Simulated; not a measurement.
# Os4Lu2Si4, r2SCAN +U: a self-consistent calculation at fixed positions

Program: an electronic-structure code (development build), plane waves with its own PAW datasets. The cell is a slab in vacuum. It was generated, and needn't be a real material.

## Input

Lengths are in Å, energies in eV and positions fractional. Keys for the starting density, mixing and convergence are left out.

```yaml
crystal:
  lattice:
    - [4.152099, 0.0, 0.0]
    - [2.024701, 7.880958, 0.0]
    - [0.0, 0.0, 20.65239601]
  atoms:
    - { symbol: Os, position: [0.084566, 0.800651, 0.469947] }
    - { symbol: Os, position: [0.887756, 0.232285, 0.58842548] }
    - { symbol: Os, position: [0.702114, 0.598136, 0.41157452] }
    - { symbol: Os, position: [0.512647, 0.031579, 0.53419899] }
    - { symbol: Lu, position: [0.926586, 0.213811, 0.44255507] }
    - { symbol: Lu, position: [0.718556, 0.623585, 0.56203776] }
    - { symbol: Si, position: [0.270834, 0.501203, 0.45160537] }
    - { symbol: Si, position: [0.058971, 0.922044, 0.57018745] }
    - { symbol: Si, position: [0.510438, 0.908987, 0.4236036] }
    - { symbol: Si, position: [0.346214, 0.344051, 0.54473418] }
kpoints:
  mp_grid: { grid: [5, 3, 1], shift: [0.0, 0.5, 0.0] }
magnetization:
  spin_polarized: false
scf:
  occupations: { method: cold, width: 0.0222 }
  lower_state_search: "off"
hamiltonian:
  pseudopotentials: { kind: paw }
  xc: r2scan
  hubbard:
    projectors: all-electron-ortho-atomic
    sites: [{ species: Os, l: d, u_eff: 3.02 }]
efield:
  axis: 3
  dipole_correction: true
  amplitude: 0.098
basis:
  ecutwfc: 500
```

## Result

- Free energy: -77620.8127 eV per cell, -7762.0813 eV per atom (its zero depends on the PAW datasets)
- Energy extrapolated to zero smearing: -77620.8128 eV per cell
- Valence electrons: 130
- k-points at the start of the run: 8
- Spin: not polarised

Electrons near each atom are the smooth valence density's integral over a sphere (radii in Å: Os 1.40, Lu 1.40, Si 1.40). The spheres may overlap, only waves up to 11 Å⁻¹ are summed, and the values aren't ionic charges.

| Atom | Electrons |
|---|---|
| Os 1 | 15.20 |
| Os 2 | 14.90 |
| Os 3 | 14.97 |
| Os 4 | 15.13 |
| Lu 5 | 22.71 |
| Lu 6 | 22.69 |
| Si 7 | 4.03 |
| Si 8 | 3.98 |
| Si 9 | 3.64 |
| Si 10 | 3.86 |

Eigenvalues of the Hubbard occupation matrices (for one spin):

- Os 1 5d: 0.59 0.68 0.78 0.80 0.82
- Os 2 5d: 0.44 0.71 0.77 0.83 0.88
- Os 3 5d: 0.50 0.71 0.76 0.82 0.87
- Os 4 5d: 0.58 0.68 0.78 0.80 0.82

Long-wave Fourier components of the smooth valence density, as its integral over the cell times exp(-iG·r), in electrons:

| h k l | d, Å | Re | Im |
|---|---|---|---|
| 0 0 1 | 20.652 | -118 | 0.81 |
| 0 0 2 | 10.326 | 86.9 | -1.41 |
| 0 1 0 | 7.881 | -2.12 | -0.78 |
| 0 1 1 | 7.363 | 2.73 | 1.81 |
| 0 1 -1 | 7.363 | -1.74 | -1.66 |
| 0 0 3 | 6.884 | -45.8 | 1.57 |
| 0 1 2 | 6.265 | 1.73 | -0.30 |
| 0 1 -2 | 6.265 | 5.83 | 3.84 |
| 0 1 3 | 5.185 | -10.6 | -3.65 |
| 0 1 -3 | 5.185 | -7.67 | -4.54 |
| 0 0 4 | 5.163 | 6.33 | -1.18 |
| 0 1 4 | 4.319 | 21.0 | 8.67 |
| 0 1 -4 | 4.319 | 6.57 | 3.59 |
| 0 0 5 | 4.130 | 23.3 | 0.24 |

This state isn't known to be the ground state.
